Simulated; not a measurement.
# Sb6WSr2Ni, PBE: a self-consistent calculation at fixed positions

Program: an electronic-structure code (development build), plane waves with its own PAW datasets. The cell is a known structure type with other elements put in, at an estimated volume. It was generated, and needn't be a real material.

## Input

Lengths are in Å, energies in eV and positions fractional. Keys for the starting density, mixing and convergence are left out.

```yaml
crystal:
  lattice:
    - [0.0, 7.082176, 0.0]
    - [7.082176, 0.0, 0.0]
    - [3.541088, 3.541088, -5.042375]
  atoms:
    - { symbol: Sb, position: [0.227, 0.289, 0.0] }
    - { symbol: Sb, position: [0.289, 0.773, 0.0] }
    - { symbol: Sb, position: [0.773, 0.711, 0.0] }
    - { symbol: Sb, position: [0.711, 0.227, 0.0] }
    - { symbol: Sb, position: [0.255, 0.255, 0.49] }
    - { symbol: Sb, position: [0.745, 0.745, 0.51] }
    - { symbol: W, position: [0.5, 0.5, 0.0] }
    - { symbol: Sr, position: [0.75, 0.25, 0.5] }
    - { symbol: Sr, position: [0.25, 0.75, 0.5] }
    - { symbol: Ni, position: [0.0, 0.0, 0.0] }
kpoints:
  mp_grid: { grid: [3, 3, 4], shift: [0.5, 0.5, 0.0] }
magnetization:
  spin_polarized: false
scf:
  occupations: { method: fermi_dirac }
  lower_state_search: "off"
hamiltonian:
  pseudopotentials: { kind: paw }
  xc: pbe
basis:
  ecutwfc: 420
```

## Result

- Free energy: -62217.1636 eV per cell, -6221.7164 eV per atom (its zero depends on the PAW datasets)
- Energy extrapolated to zero smearing: -62217.0480 eV per cell
- Valence electrons: 142
- k-points at the start of the run: 19
- Spin: not polarised

Electrons near each atom are the smooth valence density's integral over a sphere (radii in Å: Sb 1.40, W 1.40, Sr 1.40, Ni 1.38). The spheres may overlap, only waves up to 11 Å⁻¹ are summed, and the values aren't ionic charges.

| Atom | Electrons |
|---|---|
| Sb 1 | 13.29 |
| Sb 2 | 13.29 |
| Sb 3 | 13.29 |
| Sb 4 | 13.29 |
| Sb 5 | 13.28 |
| Sb 6 | 13.28 |
| W 7 | 13.33 |
| Sr 8 | 8.05 |
| Sr 9 | 8.05 |
| Ni 10 | 17.77 |

Long-wave Fourier components of the smooth valence density, as its integral over the cell times exp(-iG·r), in electrons:

| h k l | d, Å | Re | Im |
|---|---|---|---|
| 0 1 0 | 5.796 | 1.63 | 0.00 |
| 0 1 1 | 5.796 | 1.63 | 0.00 |
| 1 0 0 | 5.796 | 1.63 | 0.00 |
| 1 0 1 | 5.796 | 1.63 | 0.00 |
| 0 0 1 | 5.042 | 37.2 | 0.00 |
| 1 1 1 | 5.008 | 35.3 | 0.00 |
| 1 -1 0 | 5.008 | 35.3 | 0.00 |
| 1 1 0 | 3.553 | 12.8 | 0.00 |
| 1 1 2 | 3.553 | 12.8 | 0.00 |
| 1 -1 1 | 3.553 | 12.8 | 0.00 |
| 1 -1 -1 | 3.553 | 12.8 | 0.00 |
| 0 2 1 | 3.541 | 17.4 | 0.00 |
| 2 0 1 | 3.541 | 17.4 | 0.00 |
| 0 1 2 | 3.037 | 6.08 | 0.00 |

This state isn't known to be the ground state.
